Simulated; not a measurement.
# Au2S8Cu2, r2SCAN: a self-consistent calculation at fixed positions

Program: an electronic-structure code (development build), plane waves with its own PAW datasets. The cell is a known structure type with other elements put in, then strained and with its atoms displaced. It was generated, and needn't be a real material.

## Input

Lengths are in Å, energies in eV and positions fractional. Keys for the starting density, mixing and convergence are left out.

```yaml
crystal:
  lattice:
    - [4.066772, 0.043297, -0.078142]
    - [0.074671, 7.08984, 0.045742]
    - [-0.589387, 0.044946, 7.633086]
  atoms:
    - { symbol: Au, position: [0.495911, 0.002358, 0.007916] }
    - { symbol: Au, position: [0.497582, 0.508087, 0.003866] }
    - { symbol: S, position: [0.069947, 0.244692, 0.634925] }
    - { symbol: S, position: [0.930999, 0.74964, 0.362921] }
    - { symbol: S, position: [0.4204, 0.99908, 0.68857] }
    - { symbol: S, position: [0.568056, 0.497306, 0.295585] }
    - { symbol: S, position: [0.581357, 0.999085, 0.305249] }
    - { symbol: S, position: [0.421257, 0.495288, 0.694404] }
    - { symbol: Cu, position: [0.983203, 0.249686, 0.344948], spin: 1.0 }
    - { symbol: Cu, position: [0.014546, 0.743671, 0.656164], spin: 1.0 }
    - { symbol: S, position: [0.140615, 0.253327, 0.063429] }
    - { symbol: S, position: [0.855733, 0.744823, 0.934491] }
kpoints:
  mp_grid: { grid: [5, 3, 3], shift: [0.0, 0.0, 0.5] }
magnetization:
  spin_polarized: true
scf:
  occupations: { method: fermi_dirac, width: 0.0312 }
hamiltonian:
  pseudopotentials: { kind: paw }
  xc: r2scan
basis:
  ecutwfc: 500
```

## Result

- Free energy: -46836.0687 eV per cell, -3903.0057 eV per atom (its zero depends on the PAW datasets)
- Energy extrapolated to zero smearing: -46836.0687 eV per cell
- Valence electrons: 124
- k-points at the start of the run: 23
- Spin: collinear, with every site's spin moment under 0.01 μB

Electrons near each atom are the smooth valence density's integral over a sphere (radii in Å: Au 1.40, S 1.32, Cu 1.40). The spheres may overlap, only waves up to 11 Å⁻¹ are summed, and the values aren't ionic charges.

| Atom | Electrons |
|---|---|
| Au 1 | 18.09 |
| Au 2 | 18.16 |
| S 3 | 5.28 |
| S 4 | 5.23 |
| S 5 | 5.29 |
| S 6 | 5.38 |
| S 7 | 5.39 |
| S 8 | 5.30 |
| Cu 9 | 18.70 |
| Cu 10 | 18.69 |
| S 11 | 5.42 |
| S 12 | 5.43 |

Long-wave Fourier components of the smooth valence density, as its integral over the cell times exp(-iG·r), in electrons:

| h k l | d, Å | Re | Im |
|---|---|---|---|
| 0 0 1 | 7.620 | 10.4 | -1.38 |
| 0 1 0 | 7.088 | -0.78 | 0.43 |
| 0 1 1 | 5.225 | -25.6 | -0.13 |
| 0 1 -1 | 5.155 | 24.8 | 1.62 |
| 1 0 0 | 4.048 | 1.96 | -0.50 |
| 0 0 2 | 3.810 | 8.66 | -2.47 |
| 1 0 -1 | 3.727 | -49.2 | -1.65 |
| 1 1 0 | 3.549 | -5.06 | -0.35 |
| 0 2 0 | 3.544 | -4.81 | -2.97 |
| 1 -1 0 | 3.482 | 3.91 | 0.46 |
| 1 0 1 | 3.440 | -31.4 | 0.76 |
| 0 1 2 | 3.375 | 18.5 | 0.17 |
| 0 1 -2 | 3.337 | -17.6 | 0.28 |
| 1 1 -1 | 3.317 | 18.4 | -0.17 |

This state isn't known to be the ground state.
